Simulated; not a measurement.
# H2Cl4O8, revPBE: a self-consistent calculation at fixed positions

Program: an electronic-structure code (development build), plane waves with its own PAW datasets. The cell is a known structure type with other elements put in, at an estimated volume, with no exact symmetry. It was generated, and needn't be a real material.

## Input

Lengths are in Å, energies in eV and positions fractional. Keys for the starting density, mixing and convergence are left out.

```yaml
crystal:
  lattice:
    - [5.49651295, -0.00323941, 0.02188193]
    - [2.75171003, -5.84113465, -0.01499768]
    - [-0.02187795, -0.02432341, -5.44997871]
  atoms:
    - { symbol: H, position: [0.242673, 0.492286, 0.742408] }
    - { symbol: H, position: [0.763532, 0.482426, 0.256026] }
    - { symbol: Cl, position: [0.587491, 0.850699, 0.732022] }
    - { symbol: Cl, position: [0.90711, 0.153913, 0.745422] }
    - { symbol: Cl, position: [0.437173, 0.142666, 0.257884] }
    - { symbol: Cl, position: [0.079519, 0.836661, 0.242352] }
    - { symbol: O, position: [0.469893, 0.702664, 0.882158] }
    - { symbol: O, position: [0.008551, 0.303317, 0.882721] }
    - { symbol: O, position: [0.712775, 0.281973, 0.592845] }
    - { symbol: O, position: [0.785861, 0.702494, 0.600809] }
    - { symbol: O, position: [0.512499, 0.290226, 0.087737] }
    - { symbol: O, position: [0.976578, 0.697132, 0.092514] }
    - { symbol: O, position: [0.311342, 0.710188, 0.405994] }
    - { symbol: O, position: [0.192983, 0.282056, 0.391893] }
kpoints:
  mp_grid: { grid: [4, 3, 4], shift: [0.0, 0.5, 0.0] }
magnetization:
  spin_polarized: false
scf:
  occupations: { method: cold, width: 0.2527 }
  lower_state_search: "off"
hamiltonian:
  pseudopotentials: { kind: paw }
  xc: revpbe
basis:
  ecutwfc: 420
```

## Result

- Free energy: -8879.2641 eV per cell, -634.2332 eV per atom (its zero depends on the PAW datasets)
- Energy extrapolated to zero smearing: -8879.2437 eV per cell
- Valence electrons: 78
- k-points at the start of the run: 26
- Spin: not polarised

Electrons near each atom are the smooth valence density's integral over a sphere (radii in Å: H 0.66, Cl 1.28, O 0.95). The spheres may overlap, only waves up to 11 Å⁻¹ are summed, and the values aren't ionic charges.

| Atom | Electrons |
|---|---|
| H 1 | 0.37 |
| H 2 | 0.37 |
| Cl 3 | 8.45 |
| Cl 4 | 8.76 |
| Cl 5 | 8.01 |
| Cl 6 | 8.01 |
| O 7 | 5.66 |
| O 8 | 5.78 |
| O 9 | 6.16 |
| O 10 | 6.15 |
| O 11 | 5.78 |
| O 12 | 5.79 |
| O 13 | 5.83 |
| O 14 | 5.86 |

Long-wave Fourier components of the smooth valence density, as its integral over the cell times exp(-iG·r), in electrons:

| h k l | d, Å | Re | Im |
|---|---|---|---|
| 0 1 0 | 5.839 | -0.78 | -0.05 |
| 0 0 1 | 5.450 | -1.20 | 1.20 |
| 1 1 0 | 4.976 | -0.34 | -0.50 |
| 1 0 0 | 4.971 | -0.40 | 1.35 |
| 0 1 1 | 4.002 | -1.38 | -0.66 |
| 0 1 -1 | 3.967 | -1.06 | 0.56 |
| 1 0 -1 | 3.693 | 16.8 | -0.73 |
| 1 1 -1 | 3.681 | -15.7 | 1.62 |
| 1 1 1 | 3.668 | 15.8 | 3.31 |
| 1 0 1 | 3.652 | -15.0 | -0.70 |
| 1 2 0 | 3.179 | 0.48 | 0.91 |
| 1 -1 0 | 3.175 | -1.94 | 0.98 |
| 0 2 0 | 2.920 | -32.2 | -1.44 |
| 1 -1 -1 | 2.758 | 16.7 | -1.70 |

This state isn't known to be the ground state.
